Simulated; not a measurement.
# LaGa3, r2SCAN: a self-consistent calculation at fixed positions

Program: an electronic-structure code (development build), plane waves with its own PAW datasets. The cell is a known structure type with other elements put in, then strained and with its atoms displaced. It was generated, and needn't be a real material.

## Input

Lengths are in Å, energies in eV and positions fractional. Keys for the starting density, mixing and convergence are left out.

```yaml
crystal:
  lattice:
    - [4.317168, 7.5e-05, 0.001481]
    - [7.5e-05, 4.315185, -0.00208]
    - [0.001481, -0.00208, 4.322105]
  atoms:
    - { symbol: La, position: [0.996129, 0.009206, 0.016168] }
    - { symbol: Ga, position: [0.006747, 0.476159, 0.499785] }
    - { symbol: Ga, position: [0.511276, 0.013994, 0.490917] }
    - { symbol: Ga, position: [0.504819, 0.502439, 0.021248] }
kpoints:
  mp_grid: { grid: [4, 4, 4], shift: [0.0, 0.0, 0.5] }
magnetization:
  spin_polarized: false
scf:
  occupations: { method: fermi_dirac }
  lower_state_search: "off"
hamiltonian:
  pseudopotentials: { kind: paw }
  xc: r2scan
basis:
  ecutwfc: 500
```

## Result

- Free energy: -17637.1358 eV per cell, -4409.2840 eV per atom (its zero depends on the PAW datasets)
- Energy extrapolated to zero smearing: -17637.1083 eV per cell
- Valence electrons: 50
- k-points at the start of the run: 32
- Spin: not polarised

Electrons near each atom are the smooth valence density's integral over a sphere (radii in Å: La 1.40, Ga 1.40). The spheres may overlap, only waves up to 11 Å⁻¹ are summed, and the values aren't ionic charges.

| Atom | Electrons |
|---|---|
| La 1 | 8.41 |
| Ga 2 | 12.03 |
| Ga 3 | 12.03 |
| Ga 4 | 12.01 |

Long-wave Fourier components of the smooth valence density, as its integral over the cell times exp(-iG·r), in electrons:

| h k l | d, Å | Re | Im |
|---|---|---|---|
| 0 0 1 | 4.322 | -4.26 | -2.71 |
| 1 0 0 | 4.317 | -4.13 | 0.79 |
| 0 1 0 | 4.315 | -4.08 | -2.75 |
| 1 0 1 | 3.055 | -4.99 | 1.43 |
| 0 1 -1 | 3.055 | -5.05 | 1.79 |
| 1 0 -1 | 3.053 | -5.16 | -1.20 |
| 0 1 1 | 3.052 | -5.17 | 2.37 |
| 1 1 0 | 3.052 | -4.98 | -0.10 |
| 1 -1 0 | 3.052 | -4.98 | 1.81 |
| 1 -1 1 | 2.494 | 26.7 | -2.20 |
| 1 1 -1 | 2.493 | 26.7 | 0.01 |
| 1 1 1 | 2.493 | 26.7 | -1.73 |
| 1 -1 -1 | 2.492 | 26.7 | -0.47 |
| 0 0 2 | 2.161 | 23.4 | -1.45 |

This state isn't known to be the ground state.
